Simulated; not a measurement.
# BiKAs6Cs2, PBE: a self-consistent calculation at fixed positions

Program: an electronic-structure code (development build), plane waves with its own PAW datasets. The cell is a known structure type with other elements put in, then strained and with its atoms displaced. It was generated, and needn't be a real material.

## Input

Lengths are in Å, energies in eV and positions fractional. Keys for the starting density, mixing and convergence are left out.

```yaml
crystal:
  lattice:
    - [-0.044001, 5.29672, 5.264218]
    - [5.146751, -0.034766, 5.254983]
    - [5.010033, 5.150767, 0.101952]
  atoms:
    - { symbol: Bi, position: [0.011569, 0.98456, 0.999851] }
    - { symbol: K, position: [0.500818, 0.500919, 0.520842] }
    - { symbol: As, position: [0.76694, 0.233036, 0.236379] }
    - { symbol: As, position: [0.243607, 0.768555, 0.221832] }
    - { symbol: As, position: [0.251483, 0.754616, 0.758088] }
    - { symbol: As, position: [0.770084, 0.249853, 0.753183] }
    - { symbol: As, position: [0.229073, 0.234883, 0.774008] }
    - { symbol: As, position: [0.764815, 0.770154, 0.230735] }
    - { symbol: Cs, position: [0.266856, 0.24136, 0.242262] }
    - { symbol: Cs, position: [0.748713, 0.751826, 0.749494] }
kpoints:
  mp_grid: { grid: [3, 3, 3], shift: [0.5, 0.0, 0.0] }
magnetization:
  spin_polarized: false
scf:
  occupations: { method: fermi_dirac }
  lower_state_search: "off"
hamiltonian:
  pseudopotentials: { kind: paw }
  xc: pbe
basis:
  ecutwfc: 420
```

## Result

- Free energy: -54402.6579 eV per cell, -5440.2658 eV per atom (its zero depends on the PAW datasets)
- Energy extrapolated to zero smearing: -54402.4770 eV per cell
- Valence electrons: 132
- k-points at the start of the run: 14
- Spin: not polarised

Electrons near each atom are the smooth valence density's integral over a sphere (radii in Å: Bi 1.40, K 1.40, As 1.40, Cs 1.40). The spheres may overlap, only waves up to 11 Å⁻¹ are summed, and the values aren't ionic charges.

| Atom | Electrons |
|---|---|
| Bi 1 | 13.54 |
| K 2 | 8.21 |
| As 3 | 13.90 |
| As 4 | 14.00 |
| As 5 | 14.05 |
| As 6 | 13.89 |
| As 7 | 13.94 |
| As 8 | 13.99 |
| Cs 9 | 6.73 |
| Cs 10 | 6.73 |

Long-wave Fourier components of the smooth valence density, as its integral over the cell times exp(-iG·r), in electrons:

| h k l | d, Å | Re | Im |
|---|---|---|---|
| 1 0 0 | 6.058 | 10.6 | -0.95 |
| 0 1 0 | 6.047 | 11.6 | 1.22 |
| 1 1 1 | 5.990 | 12.9 | 1.31 |
| 0 0 1 | 5.836 | 13.2 | 1.19 |
| 1 0 1 | 5.238 | 32.8 | -3.37 |
| 1 1 0 | 5.207 | 33.0 | -2.65 |
| 0 1 1 | 5.097 | 32.4 | -2.09 |
| 2 1 1 | 3.734 | 2.14 | -1.84 |
| 1 -1 0 | 3.719 | 1.56 | 0.44 |
| 1 2 1 | 3.677 | 1.62 | -1.59 |
| 0 1 -1 | 3.653 | 2.13 | 5.13 |
| 1 0 -1 | 3.609 | 1.53 | -2.33 |
| 1 1 2 | 3.590 | 1.43 | -3.30 |
| 2 0 1 | 3.194 | 0.63 | -0.52 |

This state isn't known to be the ground state.
